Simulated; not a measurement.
# ReBr6Cs2, PBE: a self-consistent calculation at fixed positions

Program: an electronic-structure code (development build), plane waves with its own PAW datasets. The cell is a known structure type with other elements put in, then strained and with its atoms displaced. It was generated, and needn't be a real material.

## Input

Lengths are in Å, energies in eV and positions fractional. Keys for the starting density, mixing and convergence are left out.

```yaml
crystal:
  lattice:
    - [0.144715, 5.384707, 5.403325]
    - [5.428749, 0.139632, 5.408408]
    - [5.458126, 5.419168, 0.110255]
  atoms:
    - { symbol: Re, position: [0.982185, 0.023756, 0.985329] }
    - { symbol: Br, position: [0.750177, 0.238383, 0.272523] }
    - { symbol: Br, position: [0.312267, 0.756843, 0.194429] }
    - { symbol: Br, position: [0.269925, 0.689205, 0.743262] }
    - { symbol: Br, position: [0.809, 0.216845, 0.738156] }
    - { symbol: Br, position: [0.233525, 0.224781, 0.760312] }
    - { symbol: Br, position: [0.722382, 0.805444, 0.225763] }
    - { symbol: Cs, position: [0.237082, 0.267012, 0.233203] }
    - { symbol: Cs, position: [0.754519, 0.785028, 0.707658] }
kpoints:
  mp_grid: { grid: [3, 3, 3], shift: [0.5, 0.0, 0.5] }
magnetization:
  spin_polarized: false
scf:
  occupations: { method: cold, width: 0.0539 }
  lower_state_search: "off"
hamiltonian:
  pseudopotentials: { kind: paw }
  xc: pbe
basis:
  ecutwfc: 420
```

## Result

- Free energy: -38915.3306 eV per cell, -4323.9256 eV per atom (its zero depends on the PAW datasets)
- Energy extrapolated to zero smearing: -38915.3325 eV per cell
- Valence electrons: 75
- k-points at the start of the run: 14
- Spin: not polarised

Electrons near each atom are the smooth valence density's integral over a sphere (radii in Å: Re 1.40, Br 1.40, Cs 1.40). The spheres may overlap, only waves up to 11 Å⁻¹ are summed, and the values aren't ionic charges.

| Atom | Electrons |
|---|---|
| Re 1 | 13.41 |
| Br 2 | 6.02 |
| Br 3 | 6.02 |
| Br 4 | 5.99 |
| Br 5 | 6.26 |
| Br 6 | 6.15 |
| Br 7 | 6.08 |
| Cs 8 | 6.69 |
| Cs 9 | 6.70 |

Long-wave Fourier components of the smooth valence density, as the integral over the cell of the density times exp(-iG·r), in electrons:

| h k l | d, Å | Re | Im |
|---|---|---|---|
| 1 1 1 | 6.331 | 11.5 | 0.49 |
| 0 0 1 | 6.160 | 13.3 | 1.33 |
| 0 1 0 | 6.114 | 15.8 | -2.30 |
| 1 0 0 | 6.107 | 12.0 | 1.26 |
| 0 1 1 | 5.368 | 10.2 | -0.29 |
| 1 1 0 | 5.349 | 10.2 | -0.60 |
| 1 0 1 | 5.329 | 10.4 | 2.38 |
| 1 1 2 | 3.844 | 10.7 | 3.10 |
| 1 2 1 | 3.829 | 11.9 | -4.59 |
| 2 1 1 | 3.812 | 11.4 | 4.62 |
| 1 0 -1 | 3.750 | 8.97 | -6.16 |
| 0 1 -1 | 3.740 | 10.2 | -1.11 |
| 1 -1 0 | 3.723 | 10.7 | 11.7 |
| 1 2 2 | 3.288 | 13.4 | 0.85 |

This state isn't known to be the ground state.
